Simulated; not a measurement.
# CH2, r2SCAN: a self-consistent calculation at fixed positions

Program: an electronic-structure code (development build), plane waves with its own PAW datasets. The system is an isolated atom, molecule or cluster in a periodic box.

## Input

Lengths are in Å, energies in eV and positions fractional. Keys for the starting density, mixing and convergence are left out.

```yaml
crystal:
  lattice:
    - [8.641753, 0.0, 0.0]
    - [0.0, 9.102256, 0.0]
    - [0.0, 0.0, 9.537783]
  atoms:
    - { symbol: C, position: [0.463982735, 0.474903413, 0.499259013], spin: 2.0 }
    - { symbol: H, position: [0.510965422, 0.550736081, 0.421659428] }
    - { symbol: H, position: [0.536017265, 0.449263919, 0.578340572] }
kpoints:
  mp_grid: { grid: [1, 1, 1], shift: [0.0, 0.0, 0.0] }
magnetization:
  spin_polarized: true
scf:
  occupations: { method: fermi_dirac }
hamiltonian:
  pseudopotentials: { kind: paw }
  xc: r2scan
basis:
  ecutwfc: 500
```

## Result

- Free energy: -279.5501 eV per cell, -93.1834 eV per atom (its zero depends on the PAW datasets)
- Energy extrapolated to zero smearing: -279.5501 eV per cell
- Valence electrons: 6
- k-points at the start of the run: 1
- Spin: collinear
- Total spin moment of the cell: about 2.0 μB

Electrons near each atom are the smooth valence density's integral over a sphere (radii in Å: C 1.06, H 0.66). The spheres may overlap, only waves up to 11 Å⁻¹ are summed, and the values aren't ionic charges. The spin moments are the program's own, from other spheres that don't overlap.

| Atom | Electrons | Spin moment, μB |
|---|---|---|
| C 1 | 3.86 | 0.30 |
| H 2 | 0.86 | 0.00 |
| H 3 | 0.98 | 0.01 |

Long-wave Fourier components of the smooth valence density, as its integral over the cell times exp(-iG·r), in electrons:

| h k l | d, Å | Re | Im |
|---|---|---|---|
| 0 0 1 | 9.538 | -5.47 | -0.02 |
| 0 1 0 | 9.102 | -5.50 | -0.61 |
| 1 0 0 | 8.642 | -5.49 | -0.63 |
| 0 1 1 | 6.585 | 5.24 | 0.59 |
| 0 1 -1 | 6.585 | 4.81 | 0.55 |
| 1 0 1 | 6.404 | 4.95 | 0.63 |
| 1 0 -1 | 6.404 | 5.07 | 0.58 |
| 1 1 0 | 6.267 | 4.97 | 1.13 |
| 1 -1 0 | 6.267 | 5.11 | 0.03 |
| 1 1 1 | 5.238 | -4.70 | -1.07 |
| 1 1 -1 | 5.238 | -4.38 | -1.08 |
| 1 -1 1 | 5.238 | -4.42 | -0.09 |
| 1 -1 -1 | 5.238 | -4.94 | 0.01 |
| 0 0 2 | 4.769 | 4.15 | 0.03 |

This state isn't known to be the ground state.
